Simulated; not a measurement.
# Cs2Cl6Re, r2SCAN with spin-orbit coupling: a self-consistent calculation at fixed positions

Program: an electronic-structure code (development build), plane waves with its own PAW datasets. The cell is strained, with displaced atoms. It was generated, and needn't be a real material.

## Input

Lengths are in Å, energies in eV and positions fractional. Keys for the starting density, mixing and convergence are left out.

```yaml
crystal:
  lattice:
    - [0.012521, 5.163775, 5.142253]
    - [5.150726, 0.014789, 5.139985]
    - [5.151727, 5.162509, 0.013788]
  atoms:
    - { symbol: Cs, position: [0.235496, 0.227642, 0.26593] }
    - { symbol: Cs, position: [0.743163, 0.73934, 0.773833] }
    - { symbol: Cl, position: [0.775837, 0.233771, 0.219994] }
    - { symbol: Cl, position: [0.230456, 0.777862, 0.231457] }
    - { symbol: Cl, position: [0.247294, 0.763444, 0.764462] }
    - { symbol: Cl, position: [0.793327, 0.225039, 0.757401] }
    - { symbol: Cl, position: [0.210563, 0.246527, 0.77117] }
    - { symbol: Cl, position: [0.768122, 0.751953, 0.246201] }
    - { symbol: Re, position: [0.999767, 0.994528, 0.002399] }
kpoints:
  mp_grid: { grid: [3, 3, 3], shift: [0.0, 0.0, 0.5] }
magnetization:
  noncollinear: true
  spin_orbit: true
scf:
  occupations: { method: methfessel_paxton, width: 0.1705 }
hamiltonian:
  pseudopotentials: { kind: paw_fr }
  xc: r2scan
basis:
  ecutwfc: 500
```

## Result

- Free energy: -28714.9974 eV per cell, -3190.5553 eV per atom (its zero depends on the PAW datasets)
- Energy extrapolated to zero smearing: -28714.9876 eV per cell
- Valence electrons: 75
- k-points at the start of the run: 14
- Spin: spinor wavefunctions, with every site's spin moment under 0.01 μB

Electrons near each atom are the smooth valence density's integral over a sphere (radii in Å: Cs 1.40, Cl 1.28, Re 1.40). The spheres may overlap, only waves up to 11 Å⁻¹ are summed, and the values aren't ionic charges.

| Atom | Electrons |
|---|---|
| Cs 1 | 6.69 |
| Cs 2 | 6.68 |
| Cl 3 | 6.27 |
| Cl 4 | 6.26 |
| Cl 5 | 6.24 |
| Cl 6 | 6.28 |
| Cl 7 | 6.26 |
| Cl 8 | 6.23 |
| Re 9 | 13.53 |

Long-wave Fourier components of the smooth valence density, as the integral over the cell of the density times exp(-iG·r), in electrons:

| h k l | d, Å | Re | Im |
|---|---|---|---|
| 1 1 1 | 5.957 | 15.8 | 0.14 |
| 1 0 0 | 5.937 | 18.3 | -0.10 |
| 0 0 1 | 5.935 | 16.3 | -0.16 |
| 0 1 0 | 5.934 | 16.2 | 0.48 |
| 1 0 1 | 5.156 | 11.5 | 0.82 |
| 0 1 1 | 5.145 | 11.4 | -0.41 |
| 1 1 0 | 5.134 | 11.4 | -4.01 |
| 1 1 2 | 3.647 | 9.47 | -1.09 |
| 2 1 1 | 3.644 | 9.79 | 0.70 |
| 1 2 1 | 3.638 | 9.12 | 1.11 |
| 1 -1 0 | 3.637 | 9.65 | 1.17 |
| 0 1 -1 | 3.632 | 9.08 | 1.85 |
| 1 0 -1 | 3.630 | 9.37 | 0.79 |
| 2 1 2 | 3.113 | 9.45 | 0.30 |

A later search on this cell and these settings reached a state 128 meV per atom lower, so the state above isn't the ground state.
